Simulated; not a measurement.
# Nb3N3, r2SCAN: a self-consistent calculation at fixed positions

Program: an electronic-structure code (development build), plane waves with its own PAW datasets. The cell is a known structure type with other elements put in, at an estimated volume. It was generated, and needn't be a real material.

## Input

Lengths are in Å, energies in eV and positions fractional. Keys for the starting density, mixing and convergence are left out.

```yaml
crystal:
  lattice:
    - [5.14138426, 0.0, 0.0]
    - [-2.57069163, 4.45257147, 0.0]
    - [0.0, 0.0, 2.8804022]
  atoms:
    - { symbol: Nb, position: [0.3333, 0.6667, 0.5] }
    - { symbol: Nb, position: [0.6667, 0.3333, 0.5] }
    - { symbol: Nb, position: [0.0, 0.0, 0.0] }
    - { symbol: "N", position: [0.3928, 0.0, 0.0] }
    - { symbol: "N", position: [0.6072, 0.6072, 0.0] }
    - { symbol: "N", position: [0.0, 0.3928, 0.0] }
kpoints:
  mp_grid: { grid: [4, 4, 6], shift: [0.0, 0.0, 0.5] }
magnetization:
  spin_polarized: false
scf:
  occupations: { method: fermi_dirac, width: 0.0158 }
  lower_state_search: "off"
hamiltonian:
  pseudopotentials: { kind: paw }
  xc: r2scan
basis:
  ecutwfc: 500
```

## Result

- Free energy: -14853.2036 eV per cell, -2475.5339 eV per atom (its zero depends on the PAW datasets)
- Energy extrapolated to zero smearing: -14853.2024 eV per cell
- Valence electrons: 54
- k-points at the start of the run: 21
- Spin: not polarised

Electrons near each atom are the smooth valence density's integral over a sphere (radii in Å: Nb 1.40, N 1.02). The spheres may overlap, only waves up to 11 Å⁻¹ are summed, and the values aren't ionic charges.

| Atom | Electrons |
|---|---|
| Nb 1 | 11.89 |
| Nb 2 | 11.89 |
| Nb 3 | 11.83 |
| N 4 | 5.20 |
| N 5 | 5.20 |
| N 6 | 5.20 |

Long-wave Fourier components of the smooth valence density, as the integral over the cell of the density times exp(-iG·r), in electrons:

| h k l | d, Å | Re | Im |
|---|---|---|---|
| 0 1 0 | 4.453 | -2.30 | 0.00 |
| 1 0 0 | 4.453 | -2.30 | 0.00 |
| 1 -1 0 | 4.453 | -2.31 | 0.00 |
| 0 0 1 | 2.880 | 3.34 | 0.00 |
| 1 1 0 | 2.571 | 12.8 | -6.64 |
| 1 -2 0 | 2.571 | 12.8 | -6.64 |
| 2 -1 0 | 2.571 | 12.8 | 6.64 |
| 0 1 1 | 2.418 | 8.59 | 0.00 |
| 0 1 -1 | 2.418 | 8.59 | 0.00 |
| 1 0 1 | 2.418 | 8.59 | 0.00 |
| 1 0 -1 | 2.418 | 8.59 | 0.00 |
| 1 -1 1 | 2.418 | 8.60 | 0.00 |
| 1 -1 -1 | 2.418 | 8.60 | 0.00 |
| 0 2 0 | 2.226 | 3.66 | 0.00 |

This state isn't known to be the ground state.
